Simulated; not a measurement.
# Lu4InGe4Hg2, PBEsol: a self-consistent calculation at fixed positions

Program: an electronic-structure code (development build), plane waves with its own PAW datasets. The cell is a known structure type with other elements put in, then strained and with its atoms displaced. It was generated, and needn't be a real material.

## Input

Lengths are in Å, energies in eV and positions fractional. Keys for the starting density, mixing and convergence are left out.

```yaml
crystal:
  lattice:
    - [-0.023316, 4.480295, -0.013536]
    - [8.044675, -2.282774, 0.020586]
    - [2.303549, 0.009067, -7.012109]
  atoms:
    - { symbol: Lu, position: [0.398282, 0.840035, 0.379973] }
    - { symbol: Lu, position: [0.625073, 0.147147, 0.603889] }
    - { symbol: Lu, position: [0.312609, 0.686456, 0.975443] }
    - { symbol: Lu, position: [0.708935, 0.31648, 0.070486] }
    - { symbol: In, position: [0.010728, 0.022919, 0.004073] }
    - { symbol: Ge, position: [0.183298, 0.402948, 0.751174] }
    - { symbol: Ge, position: [0.800984, 0.588524, 0.27287] }
    - { symbol: Ge, position: [0.056716, 0.124258, 0.350304] }
    - { symbol: Ge, position: [0.952264, 0.870973, 0.685101] }
    - { symbol: Hg, position: [0.211203, 0.421936, 0.376303] }
    - { symbol: Hg, position: [0.755752, 0.550882, 0.650892] }
kpoints:
  mp_grid: { grid: [4, 3, 3], shift: [0.5, 0.5, 0.5] }
magnetization:
  spin_polarized: false
scf:
  occupations: { method: fermi_dirac }
  lower_state_search: "off"
hamiltonian:
  pseudopotentials: { kind: paw }
  xc: pbesol
basis:
  ecutwfc: 420
```

## Result

- Free energy: -108324.8988 eV per cell, -9847.7181 eV per atom (its zero depends on the PAW datasets)
- Energy extrapolated to zero smearing: -108324.7843 eV per cell
- Valence electrons: 209
- k-points at the start of the run: 18
- Spin: not polarised

Electrons near each atom are the smooth valence density's integral over a sphere (radii in Å: Lu 1.40, In 1.40, Ge 1.40, Hg 1.40). The spheres may overlap, only waves up to 11 Å⁻¹ are summed, and the values aren't ionic charges.

| Atom | Electrons |
|---|---|
| Lu 1 | 22.77 |
| Lu 2 | 22.85 |
| Lu 3 | 22.78 |
| Lu 4 | 22.78 |
| In 5 | 11.42 |
| Ge 6 | 13.05 |
| Ge 7 | 13.04 |
| Ge 8 | 13.14 |
| Ge 9 | 12.96 |
| Hg 10 | 18.91 |
| Hg 11 | 18.84 |

Long-wave Fourier components of the smooth valence density, as its integral over the cell times exp(-iG·r), in electrons:

| h k l | d, Å | Re | Im |
|---|---|---|---|
| 0 1 0 | 7.636 | -17.6 | -3.65 |
| 0 0 1 | 7.016 | -18.0 | -4.82 |
| 0 1 1 | 6.217 | -11.9 | 4.60 |
| 0 1 -1 | 4.515 | -11.3 | 3.14 |
| 1 -1 0 | 4.313 | -26.0 | 6.34 |
| 1 0 0 | 4.285 | 0.56 | 2.76 |
| 0 2 1 | 3.900 | -11.1 | 6.72 |
| 1 0 1 | 3.818 | -7.25 | 0.52 |
| 0 2 0 | 3.818 | -3.05 | 0.69 |
| 1 -1 -1 | 3.816 | -12.5 | -6.40 |
| 0 1 2 | 3.646 | -12.2 | -0.65 |
| 1 -1 1 | 3.547 | 2.79 | 5.38 |
| 1 0 -1 | 3.515 | 18.2 | -6.01 |
| 0 0 2 | 3.508 | 8.83 | -2.42 |

This state isn't known to be the ground state.
